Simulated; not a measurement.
# Co2F4, PBE +U: a self-consistent calculation at fixed positions

Program: an electronic-structure code (development build), plane waves with its own PAW datasets. The cell is a known structure type with other elements put in, at an estimated volume. It was generated, and needn't be a real material.

## Input

Lengths are in Å, energies in eV and positions fractional. Keys for the starting density, mixing and convergence are left out.

```yaml
crystal:
  lattice:
    - [4.83235809, 0.0, 0.0]
    - [0.0, 4.83235809, 0.0]
    - [0.0, 0.0, 3.17655869]
  atoms:
    - { symbol: Co, position: [0.0, 0.0, 0.0], spin: 3.0 }
    - { symbol: Co, position: [0.5, 0.5, 0.5], spin: -3.0 }
    - { symbol: F, position: [0.304, 0.304, 0.0] }
    - { symbol: F, position: [0.696, 0.696, 0.0] }
    - { symbol: F, position: [0.804, 0.196, 0.5] }
    - { symbol: F, position: [0.196, 0.804, 0.5] }
kpoints:
  mp_grid: { grid: [4, 4, 6], shift: [0.0, 0.0, 0.5] }
magnetization:
  spin_polarized: true
scf:
  occupations: { method: gaussian, width: 0.0128 }
hamiltonian:
  pseudopotentials: { kind: paw }
  xc: pbe
  hubbard:
    projectors: all-electron-ortho-atomic
    sites: [{ species: Co, l: d, u_eff: 4.15 }]
basis:
  ecutwfc: 420
```

## Result

- Free energy: -13483.9600 eV per cell, -2247.3267 eV per atom (its zero depends on the PAW datasets)
- Energy extrapolated to zero smearing: -13483.9600 eV per cell
- Valence electrons: 62
- k-points at the start of the run: 21
- Spin: collinear
- Total spin moment of the cell: about 0.0 μB

Electrons near each atom are the smooth valence density's integral over a sphere (radii in Å: Co 1.39, F 0.96). The spheres may overlap, only waves up to 11 Å⁻¹ are summed, and the values aren't ionic charges. The spin moments are the program's own, from other spheres that don't overlap.

| Atom | Electrons | Spin moment, μB |
|---|---|---|
| Co 1 | 16.23 | 2.64 |
| Co 2 | 16.23 | -2.64 |
| F 3 | 6.74 | -0.02 |
| F 4 | 6.74 | -0.02 |
| F 5 | 6.74 | 0.02 |
| F 6 | 6.74 | 0.02 |

Long-wave Fourier components of the smooth valence density, as its integral over the cell times exp(-iG·r), in electrons:

| h k l | d, Å | Re | Im |
|---|---|---|---|
| 1 1 0 | 3.417 | 28.7 | 0.00 |
| 1 -1 0 | 3.417 | 28.7 | 0.00 |
| 0 1 1 | 2.654 | 16.4 | 0.00 |
| 0 1 -1 | 2.654 | 16.4 | 0.00 |
| 1 0 1 | 2.654 | 16.4 | 0.00 |
| 1 0 -1 | 2.654 | 16.4 | 0.00 |
| 0 2 0 | 2.416 | 7.27 | 0.00 |
| 2 0 0 | 2.416 | 7.27 | 0.00 |
| 1 1 1 | 2.326 | -16.4 | 0.00 |
| 1 1 -1 | 2.326 | -16.4 | 0.00 |
| 1 -1 1 | 2.326 | 16.4 | 0.00 |
| 1 -1 -1 | 2.326 | 16.4 | 0.00 |
| 1 2 0 | 2.161 | 10.2 | 0.00 |
| 1 -2 0 | 2.161 | -10.2 | 0.00 |

This state isn't known to be the ground state.
